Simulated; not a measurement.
# Ho4Cu8, PBE: a self-consistent calculation at fixed positions

Program: an electronic-structure code (development build), plane waves with its own PAW datasets. The cell matches entry 1525314 of the Crystallography Open Database, at 1.029 times its volume per atom.

## Input

Lengths are in Å, energies in eV and positions fractional. Keys for the starting density, mixing and convergence are left out.

```yaml
crystal:
  lattice:
    - [-2.16055622, 3.41246731, 3.66991676]
    - [2.16055622, -3.41246731, 3.66991676]
    - [4.32111245, 6.82493462, -7.33983353]
  atoms:
    - { symbol: Ho, position: [0.794, 0.544, 0.125], spin: 4.0 }
    - { symbol: Ho, position: [0.794, 0.544, 0.625], spin: -4.0 }
    - { symbol: Ho, position: [0.206, 0.456, 0.375], spin: 4.0 }
    - { symbol: Ho, position: [0.206, 0.456, 0.875], spin: -4.0 }
    - { symbol: Cu, position: [0.218, 0.162, 0.028], spin: 1.0 }
    - { symbol: Cu, position: [0.218, 0.162, 0.528], spin: -1.0 }
    - { symbol: Cu, position: [0.606, 0.162, 0.222], spin: 1.0 }
    - { symbol: Cu, position: [0.606, 0.162, 0.722], spin: -1.0 }
    - { symbol: Cu, position: [0.782, 0.838, 0.472], spin: 1.0 }
    - { symbol: Cu, position: [0.782, 0.838, 0.972], spin: -1.0 }
    - { symbol: Cu, position: [0.394, 0.838, 0.278], spin: 1.0 }
    - { symbol: Cu, position: [0.394, 0.838, 0.778], spin: -1.0 }
kpoints:
  mp_grid: { grid: [4, 5, 3], shift: [0.5, 0.0, 0.0] }
magnetization:
  spin_polarized: true
scf:
  occupations: { method: fermi_dirac }
hamiltonian:
  pseudopotentials: { kind: paw }
  xc: pbe
basis:
  ecutwfc: 420
```

## Result

- Free energy: -98281.6925 eV per cell, -8190.1410 eV per atom (its zero depends on the PAW datasets)
- Energy extrapolated to zero smearing: -98281.4294 eV per cell
- Valence electrons: 236
- k-points at the start of the run: 30
- Spin: collinear

Electrons near each atom are the smooth valence density's integral over a sphere (radii in Å: Ho 1.40, Cu 1.40). The spheres may overlap, only waves up to 11 Å⁻¹ are summed, and the values aren't ionic charges. The spin moments are the program's own, from other spheres that don't overlap.

| Atom | Electrons | Spin moment, μB |
|---|---|---|
| Ho 1 | 18.91 | 3.56 |
| Ho 2 | 18.91 | -3.56 |
| Ho 3 | 18.91 | 3.56 |
| Ho 4 | 18.91 | -3.56 |
| Cu 5 | 18.67 | 0.00 |
| Cu 6 | 18.67 | 0.00 |
| Cu 7 | 18.67 | 0.00 |
| Cu 8 | 18.67 | 0.00 |
| Cu 9 | 18.67 | 0.00 |
| Cu 10 | 18.67 | 0.00 |
| Cu 11 | 18.67 | 0.00 |
| Cu 12 | 18.67 | 0.00 |

Long-wave Fourier components of the smooth valence density, as its integral over the cell times exp(-iG·r), in electrons:

| h k l | d, Å | Re | Im |
|---|---|---|---|
| 0 1 -2 | 4.998 | 21.2 | 0.00 |
| 1 0 0 | 4.998 | -21.2 | 0.00 |
| 1 0 -2 | 3.724 | 7.56 | 0.00 |
| 0 1 0 | 3.724 | 7.56 | 0.00 |
| 1 1 -2 | 3.670 | -4.65 | 0.00 |
| 1 -1 2 | 3.413 | 35.3 | 0.00 |
| 1 1 -4 | 2.588 | 58.5 | 0.00 |
| 2 0 -2 | 2.588 | -58.5 | 0.00 |
| 0 2 -2 | 2.588 | 58.5 | 0.00 |
| 1 1 0 | 2.588 | -58.5 | 0.00 |
| 0 1 -4 | 2.516 | 88.0 | 0.00 |
| 1 0 2 | 2.516 | 88.1 | 0.00 |
| 2 -1 0 | 2.516 | 88.0 | 0.00 |
| 1 -2 2 | 2.516 | 88.0 | 0.00 |

This state isn't known to be the ground state. An open f shell has many self-consistent states, and a run often ends in a higher one.
